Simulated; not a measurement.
# O2NiNa, ωPBEh: a self-consistent calculation at fixed positions

Program: an electronic-structure code (development build), plane waves with its own PAW datasets. The cell matches entry 4124638 of the Crystallography Open Database, at 1.042 times its volume per atom.

## Input

Lengths are in Å, energies in eV and positions fractional. Keys for the starting density, mixing and convergence are left out.

```yaml
crystal:
  lattice:
    - [0.0, 2.899141, 0.0]
    - [2.701473, -1.449571, 0.0]
    - [-0.717021, 1.449571, -5.307659]
  atoms:
    - { symbol: O, position: [0.278, 0.761, 0.205] }
    - { symbol: O, position: [0.722, 0.239, 0.795] }
    - { symbol: Ni, position: [0.0, 0.0, 0.0] }
    - { symbol: Na, position: [0.5, 0.5, 0.5] }
kpoints:
  mp_grid: { grid: [5, 5, 2], shift: [0, 0, 0] }
magnetization:
  spin_polarized: false
scf:
  occupations: { method: gaussian, width: 0.0254 }
hamiltonian:
  pseudopotentials: { kind: paw }
  xc: wpbeh
basis:
  ecutwfc: 420
```

## Result

The hybrid ran on the mesh above. Its free energy and density were then corrected to a 7×7×4 mesh, by adding the change that a PBE run showed between the two meshes.

- Free energy: -8459.3103 eV per cell, -2114.8276 eV per atom (its zero depends on the PAW datasets)
- Valence electrons: 39
- k-points at the start of the run: 26
- Spin: not polarised

Electrons near each atom are the smooth valence density's integral over a sphere (radii in Å: O 0.95, Ni 1.38, Na 1.40). The spheres may overlap, only waves up to 11 Å⁻¹ are summed, and the values aren't ionic charges.

| Atom | Electrons |
|---|---|
| O 1 | 5.64 |
| O 2 | 5.64 |
| Ni 3 | 17.89 |
| Na 4 | 8.58 |

Long-wave Fourier components of the smooth valence density, as its integral over the cell times exp(-iG·r), in electrons:

| h k l | d, Å | Re | Im |
|---|---|---|---|
| 0 0 1 | 5.308 | 11.3 | 0.00 |
| 0 1 0 | 2.677 | 6.87 | 0.00 |
| 0 0 2 | 2.654 | 12.0 | 0.00 |
| 0 1 -1 | 2.530 | 11.1 | 0.00 |
| 1 0 0 | 2.516 | 4.75 | 0.00 |
| 1 -1 1 | 2.516 | 4.75 | 0.00 |
| 1 -1 0 | 2.444 | 10.5 | 0.00 |
| 1 0 1 | 2.444 | 10.5 | 0.00 |
| 0 1 1 | 2.271 | 24.1 | 0.00 |
| 1 0 -1 | 2.134 | 22.5 | 0.00 |
| 1 -1 2 | 2.134 | 22.5 | 0.00 |
| 0 1 -2 | 2.025 | 1.65 | 0.00 |
| 1 0 2 | 2.009 | 2.87 | 0.00 |
| 1 -1 -1 | 2.009 | 2.87 | 0.00 |

This state isn't known to be the ground state.
